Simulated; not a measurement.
# Ca4Sb2, PBEsol: a self-consistent calculation at fixed positions

Program: an electronic-structure code (development build), plane waves with its own PAW datasets. The cell is a known structure type with other elements put in, then strained and with its atoms displaced. It was generated, and needn't be a real material.

## Input

Lengths are in Å, energies in eV and positions fractional. Keys for the starting density, mixing and convergence are left out.

```yaml
crystal:
  lattice:
    - [-0.048657, 4.703384, 0.001116]
    - [4.760722, -0.048657, -0.002456]
    - [2.360305, 2.325422, -8.335504]
  atoms:
    - { symbol: Ca, position: [0.47073, 0.02574, 0.004838] }
    - { symbol: Ca, position: [0.999643, 0.467615, 0.988339] }
    - { symbol: Ca, position: [0.284363, 0.303146, 0.344912] }
    - { symbol: Ca, position: [0.66175, 0.653344, 0.68396] }
    - { symbol: Sb, position: [0.162312, 0.174355, 0.708473] }
    - { symbol: Sb, position: [0.810067, 0.859046, 0.303061] }
kpoints:
  mp_grid: { grid: [4, 4, 2], shift: [0.0, 0.0, 0.0] }
magnetization:
  spin_polarized: false
scf:
  occupations: { method: fermi_dirac, width: 0.1179 }
  lower_state_search: "off"
hamiltonian:
  pseudopotentials: { kind: paw }
  xc: pbesol
basis:
  ecutwfc: 420
```

## Result

- Free energy: -19995.8833 eV per cell, -3332.6472 eV per atom (its zero depends on the PAW datasets)
- Energy extrapolated to zero smearing: -19995.8495 eV per cell
- Valence electrons: 70
- k-points at the start of the run: 20
- Spin: not polarised

Electrons near each atom are the smooth valence density's integral over a sphere (radii in Å: Ca 1.40, Sb 1.40). The spheres may overlap, only waves up to 11 Å⁻¹ are summed, and the values aren't ionic charges.

| Atom | Electrons |
|---|---|
| Ca 1 | 8.46 |
| Ca 2 | 8.48 |
| Ca 3 | 8.39 |
| Ca 4 | 8.41 |
| Sb 5 | 13.22 |
| Sb 6 | 13.17 |

Long-wave Fourier components of the smooth valence density, as its integral over the cell times exp(-iG·r), in electrons:

| h k l | d, Å | Re | Im |
|---|---|---|---|
| 0 0 1 | 8.335 | 1.21 | 1.46 |
| 0 1 1 | 4.578 | 6.70 | -5.96 |
| 0 1 0 | 4.576 | 6.16 | -4.96 |
| 1 0 0 | 4.527 | 5.02 | -1.35 |
| 1 0 1 | 4.526 | 7.72 | -0.46 |
| 0 0 2 | 4.167 | -11.9 | 3.33 |
| 0 1 2 | 3.617 | -5.81 | -0.82 |
| 0 1 -1 | 3.613 | -7.38 | 2.62 |
| 1 0 -1 | 3.590 | -7.81 | -1.02 |
| 1 0 2 | 3.589 | -5.42 | -0.26 |
| 1 -1 0 | 3.380 | 19.7 | 3.28 |
| 1 1 1 | 3.312 | 18.5 | -0.14 |
| 1 -1 -1 | 3.134 | -24.4 | -3.02 |
| 1 -1 1 | 3.131 | -19.1 | -1.24 |

This state isn't known to be the ground state.
